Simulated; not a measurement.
# Tm2Si2O7, PBE: a self-consistent calculation at fixed positions

Program: an electronic-structure code (development build), plane waves with its own PAW datasets. The cell is strained, with displaced atoms. It was generated, and needn't be a real material.

## Input

Lengths are in Å, energies in eV and positions fractional. Keys for the starting density, mixing and convergence are left out.

```yaml
crystal:
  lattice:
    - [3.388772, 4.41091, -0.024692]
    - [3.401647, -4.420769, -0.000582]
    - [0.97104, 0.011054, -4.556114]
  atoms:
    - { symbol: Tm, position: [0.69189, 0.302167, 0.52526] }
    - { symbol: Tm, position: [0.330566, 0.709943, 0.498992] }
    - { symbol: Si, position: [0.191193, 0.231742, 0.089175] }
    - { symbol: Si, position: [0.7935, 0.775054, 0.911876] }
    - { symbol: O, position: [0.382916, 0.38124, 0.779506] }
    - { symbol: O, position: [0.607, 0.592382, 0.206866] }
    - { symbol: O, position: [0.994262, 0.997845, 0.019823] }
    - { symbol: O, position: [0.395047, 0.071603, 0.271604] }
    - { symbol: O, position: [0.892834, 0.612584, 0.737561] }
    - { symbol: O, position: [0.606039, 0.921209, 0.714838] }
    - { symbol: O, position: [0.083645, 0.393413, 0.281857] }
kpoints:
  mp_grid: { grid: [4, 4, 4], shift: [0.5, 0.0, 0.0] }
magnetization:
  spin_polarized: false
scf:
  occupations: { method: fermi_dirac }
  lower_state_search: "off"
hamiltonian:
  pseudopotentials: { kind: paw }
  xc: pbe
basis:
  ecutwfc: 420
```

## Result

- Free energy: -31079.1967 eV per cell, -2825.3815 eV per atom (its zero depends on the PAW datasets)
- Energy extrapolated to zero smearing: -31078.7213 eV per cell
- Valence electrons: 96
- k-points at the start of the run: 32
- Spin: not polarised

Electrons near each atom are the smooth valence density's integral over a sphere (radii in Å: Tm 1.40, Si 1.40, O 0.95). The spheres may overlap, only waves up to 11 Å⁻¹ are summed, and the values aren't ionic charges.

| Atom | Electrons |
|---|---|
| Tm 1 | 21.10 |
| Tm 2 | 21.10 |
| Si 3 | 7.19 |
| Si 4 | 7.60 |
| O 5 | 5.87 |
| O 6 | 5.86 |
| O 7 | 6.01 |
| O 8 | 5.74 |
| O 9 | 6.00 |
| O 10 | 5.84 |
| O 11 | 5.93 |

Long-wave Fourier components of the smooth valence density, as its integral over the cell times exp(-iG·r), in electrons:

| h k l | d, Å | Re | Im |
|---|---|---|---|
| 0 1 0 | 5.315 | -12.5 | 0.16 |
| 1 0 0 | 5.295 | -17.7 | 1.90 |
| 0 0 1 | 4.552 | -29.6 | 2.26 |
| 1 -1 0 | 4.416 | -15.4 | 0.54 |
| 1 0 1 | 3.790 | 9.40 | -2.19 |
| 0 1 1 | 3.783 | 9.24 | -1.43 |
| 1 1 0 | 3.318 | 17.9 | -3.88 |
| 0 1 -1 | 3.204 | 15.1 | 0.84 |
| 1 0 -1 | 3.191 | 26.0 | 1.29 |
| 1 -1 1 | 3.178 | 35.9 | -3.01 |
| 1 -1 -1 | 3.161 | 31.5 | -0.44 |
| 1 1 1 | 3.002 | -35.9 | 3.98 |
| 1 -2 0 | 2.695 | 19.2 | 0.71 |
| 2 -1 0 | 2.687 | 26.2 | -1.86 |

This state isn't known to be the ground state.
